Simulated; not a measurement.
# KHoS2, r2SCAN +U: a self-consistent calculation at fixed positions

Program: an electronic-structure code (development build), plane waves with its own PAW datasets. The cell is strained, with displaced atoms. It was generated, and needn't be a real material.

## Input

Lengths are in Å, energies in eV and positions fractional. Keys for the starting density, mixing and convergence are left out.

```yaml
crystal:
  lattice:
    - [4.041691, 0.00296, 0.000996]
    - [-2.018282, 3.534066, 0.022703]
    - [-2.01818, 1.225758, 7.324336]
  atoms:
    - { symbol: K, position: [0.044731, 0.060788, 0.975607], spin: 0.0 }
    - { symbol: Ho, position: [0.497216, 0.494611, 0.513944], spin: 4.0 }
    - { symbol: S, position: [0.210665, 0.803862, 0.707729], spin: 0.0 }
    - { symbol: S, position: [0.666499, 0.107976, 0.323046], spin: 0.0 }
kpoints:
  mp_grid: { grid: [5, 5, 3], shift: [0.5, 0.0, 0.5] }
magnetization:
  spin_polarized: true
scf:
  occupations: { method: gaussian, width: 0.0255 }
hamiltonian:
  pseudopotentials: { kind: paw }
  xc: r2scan
  hubbard:
    projectors: all-electron-ortho-atomic
    sites: [{ species: Ho, l: f, u_eff: 6.55 }]
basis:
  ecutwfc: 500
```

## Result

- Free energy: -14693.6642 eV per cell, -3673.4160 eV per atom (its zero depends on the PAW datasets)
- Energy extrapolated to zero smearing: -14693.6642 eV per cell
- Valence electrons: 42
- k-points at the start of the run: 38
- Spin: collinear
- Total spin moment of the cell: about 4.0 μB

Electrons near each atom are the smooth valence density's integral over a sphere (radii in Å: K 1.40, Ho 1.40, S 1.32). The spheres may overlap, only waves up to 11 Å⁻¹ are summed, and the values aren't ionic charges. The spin moments are the program's own, from other spheres that don't overlap.

| Atom | Electrons | Spin moment, μB |
|---|---|---|
| K 1 | 7.87 | 0.00 |
| Ho 2 | 18.81 | 3.98 |
| S 3 | 5.47 | -0.02 |
| S 4 | 5.48 | -0.02 |

Eigenvalues of the Hubbard occupation matrices (spin up; spin down):

- Ho 2 4f: 1.00 1.00 1.00 1.00 1.00 1.00 1.00; 0.00 0.00 0.01 0.02 1.00 1.00 1.00

Long-wave Fourier components of the smooth valence density, as the integral over the cell of the density times exp(-iG·r), in electrons:

| h k l | d, Å | Re | Im |
|---|---|---|---|
| 0 0 1 | 7.317 | -14.9 | 3.22 |
| 0 0 2 | 3.658 | 15.1 | 0.20 |
| 0 1 0 | 3.483 | -5.48 | -1.50 |
| 1 0 0 | 3.471 | -10.0 | -2.20 |
| 1 -1 -1 | 3.466 | -9.67 | -1.48 |
| 0 1 1 | 3.378 | 13.6 | -3.21 |
| 1 0 -1 | 3.337 | 14.3 | -3.48 |
| 1 -1 0 | 3.334 | 14.1 | -0.30 |
| 1 0 1 | 2.967 | 23.3 | -0.09 |
| 1 -1 -2 | 2.963 | 23.0 | 2.66 |
| 0 1 -1 | 2.954 | 20.1 | 0.13 |
| 0 1 2 | 2.771 | -7.36 | 1.48 |
| 1 0 -2 | 2.733 | -5.62 | -3.05 |
| 1 -1 1 | 2.732 | -4.64 | 2.49 |

This state isn't known to be the ground state. An open f shell has many self-consistent states, and a run often ends in a higher one.
